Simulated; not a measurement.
# Al4I2La4, Hartree-Fock: a self-consistent calculation at fixed positions

Program: an electronic-structure code (development build), plane waves with its own PAW datasets. The cell is strained, with displaced atoms. It was generated, and needn't be a real material.

## Input

Lengths are in Å, energies in eV and positions fractional. Keys for the starting density, mixing and convergence are left out.

```yaml
crystal:
  lattice:
    - [4.519719, -0.108468, 0.016458]
    - [-2.353795, 3.917195, 0.031618]
    - [0.066277, 0.185287, 17.237763]
  atoms:
    - { symbol: Al, position: [0.659193, 0.373478, 0.001945] }
    - { symbol: Al, position: [0.364318, 0.675257, 0.516206] }
    - { symbol: Al, position: [0.685855, 0.385932, 0.493458] }
    - { symbol: Al, position: [0.279184, 0.637025, 0.991865] }
    - { symbol: I, position: [0.272588, 0.609087, 0.243296] }
    - { symbol: I, position: [0.646148, 0.34003, 0.747442] }
    - { symbol: La, position: [0.978033, 0.977285, 0.100626] }
    - { symbol: La, position: [0.080502, 0.014645, 0.62048] }
    - { symbol: La, position: [0.014553, 0.98528, 0.384497] }
    - { symbol: La, position: [0.048414, 0.035551, 0.876327] }
kpoints:
  mp_grid: { grid: [3, 3, 1], shift: [0, 0, 0] }
magnetization:
  spin_polarized: false
scf:
  occupations: { method: gaussian, width: 0.064 }
hamiltonian:
  pseudopotentials: { kind: paw }
  xc: hf
basis:
  ecutwfc: 420
```

## Result

The hybrid ran on the mesh above. Its free energy and density were then corrected to a 5×5×1 mesh, by adding the change that a PBE run showed between the two meshes.

- Free energy: -41729.1282 eV per cell, -4172.9128 eV per atom (its zero depends on the PAW datasets)
- Valence electrons: 90
- k-points at the start of the run: 5
- Spin: not polarised

Electrons near each atom are the smooth valence density's integral over a sphere (radii in Å: Al 1.40, I 1.40, La 1.40). The spheres may overlap, only waves up to 11 Å⁻¹ are summed, and the values aren't ionic charges.

| Atom | Electrons |
|---|---|
| Al 1 | 2.33 |
| Al 2 | 2.22 |
| Al 3 | 2.26 |
| Al 4 | 2.29 |
| I 5 | 15.16 |
| I 6 | 15.23 |
| La 7 | 8.10 |
| La 8 | 8.07 |
| La 9 | 8.01 |
| La 10 | 8.07 |

Long-wave Fourier components of the smooth valence density, as the integral over the cell of the density times exp(-iG·r), in electrons:

| h k l | d, Å | Re | Im |
|---|---|---|---|
| 0 0 1 | 17.235 | 0.96 | 1.71 |
| 0 0 2 | 8.617 | -16.4 | -1.57 |
| 0 0 3 | 5.745 | 0.58 | -1.65 |
| 0 0 4 | 4.309 | 7.12 | 0.21 |
| 1 -1 0 | 3.982 | 9.66 | -5.22 |
| 1 -1 -1 | 3.883 | -22.4 | -0.03 |
| 1 -1 1 | 3.877 | 23.0 | 5.05 |
| 0 1 0 | 3.859 | 2.81 | -2.67 |
| 1 0 0 | 3.818 | 9.60 | -6.44 |
| 0 1 1 | 3.783 | 19.1 | 3.59 |
| 0 1 -1 | 3.749 | -19.4 | -3.52 |
| 1 0 1 | 3.741 | -16.9 | -4.84 |
| 1 0 -1 | 3.714 | 18.7 | 6.12 |
| 1 -1 -2 | 3.620 | 11.1 | -0.74 |

This state isn't known to be the ground state.
